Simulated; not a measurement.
# N2Cu3S2, PBE with spin-orbit coupling: a self-consistent calculation at fixed positions

Program: an electronic-structure code (development build), plane waves with its own PAW datasets. The cell is a known structure type with other elements put in, at an estimated volume. It was generated, and needn't be a real material.

## Input

Lengths are in Å, energies in eV and positions fractional. Keys for the starting density, mixing and convergence are left out.

```yaml
crystal:
  lattice:
    - [2.507579, -1.447749, -4.094856]
    - [0.0, 2.895508, -4.094856]
    - [2.507579, 1.447749, 4.094856]
  atoms:
    - { symbol: "N", position: [0.0, 0.0, 0.0] }
    - { symbol: "N", position: [0.5, 0.5, 0.5] }
    - { symbol: Cu, position: [0.5, 0.0, 0.5], spin: 1, spin_axis: [0.86603, 0.16666, 0.47141] }
    - { symbol: Cu, position: [0.0, 0.5, 0.5], spin: 1, spin_axis: [-0.18898, -0.32732, -0.92582] }
    - { symbol: Cu, position: [0.0, 0.0, 0.5], spin: 1, spin_axis: [0.86603, 0.16666, 0.47141] }
    - { symbol: S, position: [0.285, 0.285, 0.855] }
    - { symbol: S, position: [0.715, 0.715, 0.145] }
kpoints:
  mp_grid: { grid: [5, 5, 5], shift: [0.0, 0.0, 0.0] }
magnetization:
  noncollinear: true
  spin_orbit: true
scf:
  occupations: { method: fermi_dirac }
hamiltonian:
  pseudopotentials: { kind: paw_fr }
  xc: pbe
basis:
  ecutwfc: 420
```

## Result

- Free energy: -22439.0325 eV per cell, -3205.5761 eV per atom (its zero depends on the PAW datasets)
- Energy extrapolated to zero smearing: -22438.9607 eV per cell
- Valence electrons: 79
- k-points at the start of the run: 63
- Spin: spinor wavefunctions
- Total spin moment of the cell: about (2.8, 0.0, 0.1) μB

Electrons near each atom are the smooth valence density's integral over a sphere (radii in Å: N 1.02, Cu 1.40, S 1.32). The spheres may overlap, only waves up to 11 Å⁻¹ are summed, and the values aren't ionic charges. The spin moments are the program's own, under a smooth weight round each atom that overlaps its neighbours', so an atom can show some of a neighbour's spin and they needn't add up to the total.

| Atom | Electrons | Spin moment (x, y, z), μB |
|---|---|---|
| N 1 | 4.26 | 1.15, 0.00, 0.02 |
| N 2 | 4.27 | 0.94, -0.01, 0.02 |
| Cu 3 | 19.20 | 0.10, 0.00, 0.00 |
| Cu 4 | 19.20 | 0.10, 0.00, 0.00 |
| Cu 5 | 19.20 | 0.10, 0.00, 0.00 |
| S 6 | 5.80 | 0.12, 0.00, 0.00 |
| S 7 | 5.80 | 0.12, 0.00, 0.00 |

Long-wave Fourier components of the smooth valence density, as its integral over the cell times exp(-iG·r), in electrons:

| h k l | d, Å | Re | Im |
|---|---|---|---|
| 0 1 0 | 4.095 | 14.5 | 0.00 |
| 0 0 1 | 4.095 | -43.9 | 0.00 |
| 1 0 0 | 4.095 | 14.5 | 0.00 |
| 1 1 -1 | 4.095 | 14.5 | 0.00 |
| 1 1 0 | 3.546 | -14.1 | 0.00 |
| 0 1 -1 | 3.546 | -14.1 | 0.00 |
| 1 0 -1 | 3.546 | -14.1 | 0.00 |
| 0 1 1 | 2.508 | -5.40 | 0.00 |
| 1 -1 0 | 2.508 | -4.23 | 0.00 |
| 1 2 -1 | 2.508 | -4.23 | 0.00 |
| 1 0 1 | 2.508 | -5.40 | 0.00 |
| 2 1 -1 | 2.508 | -4.23 | 0.00 |
| 1 1 -2 | 2.508 | -5.40 | 0.00 |
| 1 -1 -1 | 2.139 | 13.2 | 0.00 |

This state isn't known to be the ground state.
